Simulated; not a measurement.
# Dy2Ru2As2O2, r2SCAN: a self-consistent calculation at fixed positions

Program: an electronic-structure code (development build), plane waves with its own PAW datasets. The cell is strained, with displaced atoms. It was generated, and needn't be a real material.

## Input

Lengths are in Å, energies in eV and positions fractional. Keys for the starting density, mixing and convergence are left out.

```yaml
crystal:
  lattice:
    - [4.123365, -0.028568, 0.055533]
    - [-0.028479, 4.02346, -0.016325]
    - [0.110571, -0.032604, 8.163357]
  atoms:
    - { symbol: Dy, position: [0.254436, 0.24815, 0.120561] }
    - { symbol: Dy, position: [0.702761, 0.800461, 0.860124] }
    - { symbol: Ru, position: [0.83733, 0.227288, 0.500892] }
    - { symbol: Ru, position: [0.222627, 0.77119, 0.499992] }
    - { symbol: As, position: [0.244862, 0.25116, 0.671801] }
    - { symbol: As, position: [0.800088, 0.777094, 0.345388] }
    - { symbol: O, position: [0.76919, 0.287077, 0.97716] }
    - { symbol: O, position: [0.247864, 0.77035, 0.008481] }
kpoints:
  mp_grid: { grid: [5, 5, 3], shift: [0.5, 0.0, 0.0] }
magnetization:
  spin_polarized: false
scf:
  occupations: { method: fermi_dirac, width: 0.0119 }
  lower_state_search: standard
hamiltonian:
  pseudopotentials: { kind: paw }
  xc: r2scan
basis:
  ecutwfc: 500
```

## Result

- Free energy: -43882.2432 eV per cell, -5485.2804 eV per atom (its zero depends on the PAW datasets)
- Energy extrapolated to zero smearing: -43882.2291 eV per cell
- Valence electrons: 114
- k-points at the start of the run: 38
- Spin: not polarised

Electrons near each atom are the smooth valence density's integral over a sphere (radii in Å: Dy 1.40, Ru 1.40, As 1.40, O 0.95). The spheres may overlap, only waves up to 11 Å⁻¹ are summed, and the values aren't ionic charges.

| Atom | Electrons |
|---|---|
| Dy 1 | 17.89 |
| Dy 2 | 17.90 |
| Ru 3 | 15.67 |
| Ru 4 | 15.60 |
| As 5 | 14.59 |
| As 6 | 14.80 |
| O 7 | 5.72 |
| O 8 | 5.76 |

Long-wave Fourier components of the smooth valence density, as its integral over the cell times exp(-iG·r), in electrons:

| h k l | d, Å | Re | Im |
|---|---|---|---|
| 0 0 1 | 8.161 | -7.54 | 2.93 |
| 1 0 0 | 4.122 | 8.40 | -2.88 |
| 0 0 2 | 4.080 | 21.5 | 1.75 |
| 0 1 0 | 4.023 | 9.54 | -0.80 |
| 1 0 1 | 3.720 | -15.0 | -6.43 |
| 1 0 -1 | 3.640 | -9.76 | 4.45 |
| 0 1 -1 | 3.620 | -1.74 | -4.00 |
| 0 1 1 | 3.597 | -1.72 | -1.05 |
| 1 0 2 | 2.940 | -36.2 | -2.84 |
| 1 -1 0 | 2.899 | 16.9 | 7.63 |
| 0 1 -2 | 2.876 | 40.0 | -5.53 |
| 1 0 -2 | 2.862 | 48.4 | -1.70 |
| 1 1 0 | 2.859 | -16.4 | -0.57 |
| 0 1 2 | 2.854 | -38.0 | 4.13 |

This state isn't known to be the ground state.
